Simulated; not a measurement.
# Ge2Ru2Gd, PBE: a self-consistent calculation at fixed positions

Program: an electronic-structure code (development build), plane waves with its own PAW datasets. The cell is a known structure type with other elements put in, then strained and with its atoms displaced. It was generated, and needn't be a real material.

## Input

Lengths are in Å, energies in eV and positions fractional. Keys for the starting density, mixing and convergence are left out.

```yaml
crystal:
  lattice:
    - [0.007049, 4.250537, 0.030651]
    - [4.274608, 0.007049, -0.007961]
    - [2.150531, 2.091439, -5.181839]
  atoms:
    - { symbol: Ge, position: [0.361105, 0.362399, 0.255321] }
    - { symbol: Ge, position: [0.637933, 0.629515, 0.75552] }
    - { symbol: Ru, position: [0.741029, 0.249402, 0.507896] }
    - { symbol: Ru, position: [0.257162, 0.765201, 0.496629] }
    - { symbol: Gd, position: [0.998975, 0.008339, 0.998021] }
kpoints:
  mp_grid: { grid: [5, 5, 4], shift: [0.5, 0.5, 0.0] }
magnetization:
  spin_polarized: false
scf:
  occupations: { method: fermi_dirac }
  lower_state_search: "off"
hamiltonian:
  pseudopotentials: { kind: paw }
  xc: pbe
basis:
  ecutwfc: 420
```

## Result

- Free energy: -29675.4342 eV per cell, -5935.0868 eV per atom (its zero depends on the PAW datasets)
- Energy extrapolated to zero smearing: -29674.9600 eV per cell
- Valence electrons: 78
- k-points at the start of the run: 51
- Spin: not polarised

Electrons near each atom are the smooth valence density's integral over a sphere (radii in Å: Ge 1.40, Ru 1.40, Gd 1.40). The spheres may overlap, only waves up to 11 Å⁻¹ are summed, and the values aren't ionic charges.

| Atom | Electrons |
|---|---|
| Ge 1 | 13.38 |
| Ge 2 | 13.33 |
| Ru 3 | 15.21 |
| Ru 4 | 15.21 |
| Gd 5 | 15.75 |

Long-wave Fourier components of the smooth valence density, as its integral over the cell times exp(-iG·r), in electrons:

| h k l | d, Å | Re | Im |
|---|---|---|---|
| 0 0 1 | 5.193 | -12.3 | 0.56 |
| 0 1 1 | 3.958 | -4.03 | -0.35 |
| 1 0 0 | 3.954 | -2.69 | 0.03 |
| 0 1 0 | 3.948 | -0.81 | -1.10 |
| 1 0 1 | 3.914 | -3.78 | 0.76 |
| 1 1 1 | 3.019 | 10.4 | 0.60 |
| 1 -1 0 | 3.009 | 10.5 | -0.82 |
| 1 0 -1 | 2.703 | 24.9 | 0.49 |
| 0 1 2 | 2.695 | 21.2 | -0.75 |
| 0 1 -1 | 2.685 | 21.4 | 0.23 |
| 1 0 2 | 2.665 | 21.3 | -0.47 |
| 1 1 0 | 2.619 | 23.5 | -1.17 |
| 1 -1 -1 | 2.618 | 25.4 | 1.54 |
| 1 1 2 | 2.601 | 28.2 | -1.44 |

This state isn't known to be the ground state.
